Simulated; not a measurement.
# Ho2S2, a composed functional: a self-consistent calculation at fixed positions

Program: an electronic-structure code (development build), plane waves with its own PAW datasets. The cell is a known structure type with other elements put in, at an estimated volume. It was generated, and needn't be a real material.

## Input

Lengths are in Å, energies in eV and positions fractional. Keys for the starting density, mixing and convergence are left out.

```yaml
crystal:
  lattice:
    - [0.0, 5.385704, 5.385704]
    - [2.692852, 0.0, 2.692852]
    - [2.692852, 2.692852, 0.0]
  atoms:
    - { symbol: Ho, position: [0.0, 0.0, 0.0], spin: 4.0 }
    - { symbol: Ho, position: [0.5, 0.0, 0.0], spin: 4.0 }
    - { symbol: S, position: [0.25, 0.5, 0.5] }
    - { symbol: S, position: [0.75, 0.5, 0.5] }
kpoints:
  mp_grid: { grid: [3, 6, 6], shift: [0.5, 0.0, 0.0] }
magnetization:
  spin_polarized: true
scf:
  occupations: { method: fermi_dirac }
hamiltonian:
  pseudopotentials: { kind: paw }
  xc: { exchange: b88, correlation: lda }
basis:
  ecutwfc: 420
```

## Result

- Free energy: -24709.8834 eV per cell, -6177.4709 eV per atom (its zero depends on the PAW datasets)
- Energy extrapolated to zero smearing: -24709.7894 eV per cell
- Valence electrons: 54
- k-points at the start of the run: 56 (the crystal's symmetry wasn't imposed)
- Spin: collinear
- Total spin moment of the cell: about 6.6 μB

Electrons near each atom are the smooth valence density's integral over a sphere (radii in Å: Ho 1.40, S 1.32). The spheres may overlap, only waves up to 11 Å⁻¹ are summed, and the values aren't ionic charges. The spin moments are the program's own, from other spheres that don't overlap.

| Atom | Electrons | Spin moment, μB |
|---|---|---|
| Ho 1 | 19.14 | 3.33 |
| Ho 2 | 19.14 | 3.33 |
| S 3 | 5.68 | -0.01 |
| S 4 | 5.68 | -0.01 |

Long-wave Fourier components of the smooth valence density, as its integral over the cell times exp(-iG·r), in electrons:

| h k l | d, Å | Re | Im |
|---|---|---|---|
| 0 0 1 | 3.109 | 22.1 | 0.00 |
| 0 1 0 | 3.109 | 22.1 | 0.00 |
| 2 0 0 | 3.109 | 22.1 | 0.00 |
| 2 1 1 | 3.109 | 22.1 | 0.00 |
| 0 1 1 | 2.693 | 29.7 | 0.00 |
| 2 0 1 | 2.693 | 29.7 | 0.00 |
| 2 1 0 | 2.693 | 29.7 | 0.00 |
| 0 1 -1 | 1.904 | 19.0 | 0.00 |
| 2 0 -1 | 1.904 | 19.0 | 0.00 |
| 2 1 2 | 1.904 | 19.0 | 0.00 |
| 2 2 1 | 1.904 | 19.0 | 0.00 |
| 2 -1 0 | 1.904 | 19.0 | 0.00 |
| 4 1 1 | 1.904 | 19.0 | 0.00 |
| 0 1 2 | 1.624 | 13.7 | 0.00 |

A later search on this cell and these settings reached a state 1.5 meV per atom lower, so the state above isn't the ground state. An open f shell has many self-consistent states, and a run often ends in a higher one.
